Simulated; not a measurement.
# Al16Ni16, a composed functional: a self-consistent calculation at fixed positions

Program: an electronic-structure code (development build), plane waves with its own PAW datasets. The cell is strained, with displaced atoms. It was generated, and needn't be a real material.

## Input

Lengths are in Å, energies in eV and positions fractional. Keys for the starting density, mixing and convergence are left out.

```yaml
crystal:
  lattice:
    - [11.335047, 0.13289, 0.055277]
    - [0.066445, 5.71784, -0.016861]
    - [0.027638, -0.016861, 5.74513]
  atoms:
    - { symbol: Al, position: [0.989524, 0.983169, 0.002553] }
    - { symbol: Al, position: [0.998329, 0.497442, 0.008603] }
    - { symbol: Al, position: [0.244334, 0.00142, 0.004294] }
    - { symbol: Al, position: [0.250227, 0.490099, 0.980598] }
    - { symbol: Al, position: [0.512551, 0.00105, 0.994628] }
    - { symbol: Al, position: [0.499686, 0.986958, 0.50665] }
    - { symbol: Al, position: [0.50161, 0.495859, 0.027525] }
    - { symbol: Al, position: [0.508406, 0.503272, 0.504006] }
    - { symbol: Al, position: [0.753134, 0.980542, 0.988775] }
    - { symbol: Al, position: [0.751352, 0.992954, 0.493745] }
    - { symbol: Al, position: [0.750382, 0.527252, 0.002842] }
    - { symbol: Al, position: [0.75206, 0.517657, 0.477434] }
    - { symbol: Al, position: [0.998628, 0.005913, 0.510157] }
    - { symbol: Al, position: [0.998097, 0.508604, 0.51383] }
    - { symbol: Al, position: [0.260769, 0.978108, 0.494186] }
    - { symbol: Al, position: [0.250087, 0.481014, 0.505382] }
    - { symbol: Ni, position: [0.373315, 0.254419, 0.241281] }
    - { symbol: Ni, position: [0.371548, 0.772781, 0.247785] }
    - { symbol: Ni, position: [0.624215, 0.260409, 0.26412] }
    - { symbol: Ni, position: [0.630438, 0.756865, 0.273131] }
    - { symbol: Ni, position: [0.870883, 0.259723, 0.27135] }
    - { symbol: Ni, position: [0.869697, 0.245034, 0.744105] }
    - { symbol: Ni, position: [0.880362, 0.750486, 0.248304] }
    - { symbol: Ni, position: [0.88412, 0.744742, 0.752521] }
    - { symbol: Ni, position: [0.121703, 0.261063, 0.25781] }
    - { symbol: Ni, position: [0.130695, 0.257226, 0.741912] }
    - { symbol: Ni, position: [0.132605, 0.761961, 0.254202] }
    - { symbol: Ni, position: [0.122688, 0.756395, 0.749183] }
    - { symbol: Ni, position: [0.377176, 0.257529, 0.757281] }
    - { symbol: Ni, position: [0.380229, 0.759789, 0.732288] }
    - { symbol: Ni, position: [0.625256, 0.241114, 0.760335] }
    - { symbol: Ni, position: [0.621885, 0.740248, 0.758483] }
kpoints:
  mp_grid: { grid: [2, 3, 3], shift: [0.0, 0.0, 0.0] }
magnetization:
  spin_polarized: false
scf:
  occupations: { method: fermi_dirac }
  lower_state_search: "off"
hamiltonian:
  pseudopotentials: { kind: paw }
  xc: { exchange: r2scan, correlation: pbe }
basis:
  ecutwfc: 500
```

## Result

- Free energy: -102178.1794 eV per cell, -3193.0681 eV per atom (its zero depends on the PAW datasets)
- Energy extrapolated to zero smearing: -102177.8888 eV per cell
- Valence electrons: 336
- k-points at the start of the run: 10
- Spin: not polarised

Electrons near each atom are the smooth valence density's integral over a sphere (radii in Å: Al 1.40, Ni 1.38). The spheres may overlap, only waves up to 11 Å⁻¹ are summed, and the values aren't ionic charges.

| Atom | Electrons |
|---|---|
| Al 1 | 2.62 |
| Al 2 | 2.57 |
| Al 3 | 2.58 |
| Al 4 | 2.61 |
| Al 5 | 2.62 |
| Al 6 | 2.69 |
| Al 7 | 2.59 |
| Al 8 | 2.64 |
| Al 9 | 2.63 |
| Al 10 | 2.65 |
| Al 11 | 2.62 |
| Al 12 | 2.76 |
| Al 13 | 2.61 |
| Al 14 | 2.67 |
| Al 15 | 2.76 |
| Al 16 | 2.63 |
| Ni 17 | 17.97 |
| Ni 18 | 18.04 |
| Ni 19 | 18.00 |
| Ni 20 | 18.20 |
| Ni 21 | 18.01 |
| Ni 22 | 17.97 |
| Ni 23 | 18.16 |
| Ni 24 | 18.17 |
| Ni 25 | 17.93 |
| Ni 26 | 18.01 |
| Ni 27 | 17.96 |
| Ni 28 | 18.01 |
| Ni 29 | 17.99 |
| Ni 30 | 18.02 |
| Ni 31 | 17.94 |
| Ni 32 | 18.12 |

Long-wave Fourier components of the smooth valence density, as its integral over the cell times exp(-iG·r), in electrons:

| h k l | d, Å | Re | Im |
|---|---|---|---|
| 1 0 0 | 11.332 | -0.26 | -0.04 |
| 0 0 1 | 5.745 | -6.48 | 0.17 |
| 0 1 0 | 5.717 | 0.71 | 1.00 |
| 2 0 0 | 5.666 | -0.49 | 0.06 |
| 1 1 0 | 5.153 | -1.32 | -0.54 |
| 1 0 1 | 5.144 | -1.72 | -2.36 |
| 1 0 -1 | 5.104 | -1.46 | -0.58 |
| 1 -1 0 | 5.057 | -2.47 | -4.16 |
| 2 1 0 | 4.072 | -0.16 | 5.21 |
| 0 1 -1 | 4.064 | 0.01 | 0.30 |
| 2 0 1 | 4.054 | 0.55 | 6.01 |
| 0 1 1 | 4.040 | 0.08 | -0.35 |
| 2 0 -1 | 4.014 | -0.06 | -3.20 |
| 2 -1 0 | 3.978 | -0.43 | -1.77 |

This state isn't known to be the ground state.
